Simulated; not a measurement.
# TeRb2, r2SCAN: a self-consistent calculation at fixed positions

Program: an electronic-structure code (development build), plane waves with its own PAW datasets. The cell is a known structure type with other elements put in, then strained and with its atoms displaced. It was generated, and needn't be a real material.

## Input

Lengths are in Å, energies in eV and positions fractional. Keys for the starting density, mixing and convergence are left out.

```yaml
crystal:
  lattice:
    - [0.072874, 4.227402, 4.191582]
    - [4.344409, -0.006312, 4.270768]
    - [4.280976, 4.243156, 0.05712]
  atoms:
    - { symbol: Te, position: [0.945905, 0.031065, 0.958506] }
    - { symbol: Rb, position: [0.270859, 0.213322, 0.219096] }
    - { symbol: Rb, position: [0.806142, 0.699997, 0.734232] }
kpoints:
  mp_grid: { grid: [4, 4, 4], shift: [0.5, 0.5, 0.0] }
magnetization:
  spin_polarized: false
scf:
  occupations: { method: fermi_dirac, width: 0.0461 }
  lower_state_search: "off"
hamiltonian:
  pseudopotentials: { kind: paw }
  xc: r2scan
basis:
  ecutwfc: 500
```

## Result

- Free energy: -13554.1357 eV per cell, -4518.0452 eV per atom (its zero depends on the PAW datasets)
- Energy extrapolated to zero smearing: -13554.1357 eV per cell
- Valence electrons: 34
- k-points at the start of the run: 32
- Spin: not polarised

Electrons near each atom are the smooth valence density's integral over a sphere (radii in Å: Te 1.40, Rb 1.40). The spheres may overlap, only waves up to 11 Å⁻¹ are summed, and the values aren't ionic charges.

| Atom | Electrons |
|---|---|
| Te 1 | 14.18 |
| Rb 2 | 7.48 |
| Rb 3 | 7.47 |

Long-wave Fourier components of the smooth valence density, as the integral over the cell of the density times exp(-iG·r), in electrons:

| h k l | d, Å | Re | Im |
|---|---|---|---|
| 0 1 0 | 4.952 | 12.5 | -2.73 |
| 1 1 1 | 4.941 | 10.7 | 4.95 |
| 0 0 1 | 4.854 | 13.2 | 3.47 |
| 1 0 0 | 4.830 | 13.7 | 4.05 |
| 0 1 1 | 4.275 | 1.47 | -3.94 |
| 1 0 1 | 4.238 | -1.42 | 7.91 |
| 1 1 0 | 4.201 | 0.41 | 1.38 |
| 1 2 1 | 3.046 | 16.9 | 5.66 |
| 1 1 2 | 3.013 | 15.2 | 8.44 |
| 1 -1 0 | 3.006 | 15.3 | 0.71 |
| 0 1 -1 | 2.992 | 16.6 | -3.07 |
| 2 1 1 | 2.976 | 14.8 | 5.77 |
| 1 0 -1 | 2.949 | 16.7 | -2.36 |
| 1 2 2 | 2.595 | 7.84 | 4.11 |

This state isn't known to be the ground state.
